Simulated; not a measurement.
# Sr2Rh2F12, PBE +U: a self-consistent calculation at fixed positions

Program: an electronic-structure code (development build), plane waves with its own PAW datasets. The cell is a known structure type with other elements put in, at an estimated volume. It was generated, and needn't be a real material.

## Input

Lengths are in Å, energies in eV and positions fractional. Keys for the starting density, mixing and convergence are left out.

```yaml
crystal:
  lattice:
    - [3.55921756, -2.05491813, 4.46521244]
    - [-3.55921756, 2.05491713, 2.23260622]
    - [3.55921756, 6.1647524, 0.0]
  atoms:
    - { symbol: Sr, position: [0.0, 0.5, 0.5] }
    - { symbol: Sr, position: [0.5, 0.5, 0.0] }
    - { symbol: Rh, position: [0.0, 0.0, 0.0] }
    - { symbol: Rh, position: [0.5, 0.0, 0.5] }
    - { symbol: F, position: [0.276, 0.916, 0.0] }
    - { symbol: F, position: [0.776, 0.916, 0.5] }
    - { symbol: F, position: [0.096, 0.276, 0.18] }
    - { symbol: F, position: [0.596, 0.276, 0.68] }
    - { symbol: F, position: [0.096, 0.276, 0.82] }
    - { symbol: F, position: [0.596, 0.276, 0.32] }
    - { symbol: F, position: [0.224, 0.084, 0.5] }
    - { symbol: F, position: [0.724, 0.084, 0.0] }
    - { symbol: F, position: [0.404, 0.724, 0.68] }
    - { symbol: F, position: [0.904, 0.724, 0.18] }
    - { symbol: F, position: [0.404, 0.724, 0.32] }
    - { symbol: F, position: [0.904, 0.724, 0.82] }
kpoints:
  mp_grid: { grid: [3, 4, 3], shift: [0.5, 0.5, 0.5] }
magnetization:
  spin_polarized: true
  magnetic_field: 192.69
scf:
  occupations: { method: gaussian, width: 0.1799 }
hamiltonian:
  pseudopotentials: { kind: paw }
  xc: pbe
  hubbard: { projectors: atomic, sites: [{ species: Rh, l: d, u_eff: 1.8 }] }
basis:
  ecutwfc: 420
```

## Result

- Free energy: -29595.4211 eV per cell, -1849.7138 eV per atom (its zero depends on the PAW datasets)
- Energy extrapolated to zero smearing: -29595.3821 eV per cell
- Valence electrons: 138
- k-points at the start of the run: 18 (the crystal's symmetry wasn't imposed)
- Spin: collinear
- Total spin moment of the cell: about 2.0 μB

Electrons near each atom are the smooth valence density's integral over a sphere (radii in Å: Sr 1.40, Rh 1.40, F 0.96). The spheres may overlap, only waves up to 11 Å⁻¹ are summed, and the values aren't ionic charges. The spin moments are the program's own, from other spheres that don't overlap.

| Atom | Electrons | Spin moment, μB |
|---|---|---|
| Sr 1 | 7.94 | 0.00 |
| Sr 2 | 7.94 | 0.00 |
| Rh 3 | 18.37 | 0.49 |
| Rh 4 | 18.37 | 0.49 |
| F 5 | 6.79 | 0.05 |
| F 6 | 6.79 | 0.05 |
| F 7 | 6.78 | 0.06 |
| F 8 | 6.79 | 0.04 |
| F 9 | 6.79 | 0.04 |
| F 10 | 6.78 | 0.06 |
| F 11 | 6.79 | 0.05 |
| F 12 | 6.79 | 0.05 |
| F 13 | 6.78 | 0.06 |
| F 14 | 6.79 | 0.04 |
| F 15 | 6.79 | 0.04 |
| F 16 | 6.78 | 0.06 |

Long-wave Fourier components of the smooth valence density, as its integral over the cell times exp(-iG·r), in electrons:

| h k l | d, Å | Re | Im |
|---|---|---|---|
| 1 0 -1 | 4.536 | 27.0 | 0.00 |
| 1 0 1 | 4.536 | 27.0 | 0.00 |
| 0 1 0 | 4.536 | 26.9 | 0.00 |
| 0 1 1 | 3.825 | 0.06 | 0.00 |
| 0 1 -1 | 3.825 | -0.06 | 0.00 |
| 0 0 2 | 3.559 | 28.0 | 0.00 |
| 1 -1 -1 | 3.559 | 28.0 | 0.00 |
| 1 -1 1 | 3.559 | 28.0 | 0.00 |
| 1 0 -2 | 3.046 | -0.06 | 0.00 |
| 1 0 2 | 3.046 | 0.06 | 0.00 |
| 1 1 1 | 2.943 | 24.4 | 0.00 |
| 1 1 -1 | 2.943 | 24.4 | 0.00 |
| 2 0 0 | 2.943 | 24.5 | 0.00 |
| 0 1 2 | 2.800 | 33.7 | 0.00 |

This state isn't known to be the ground state.
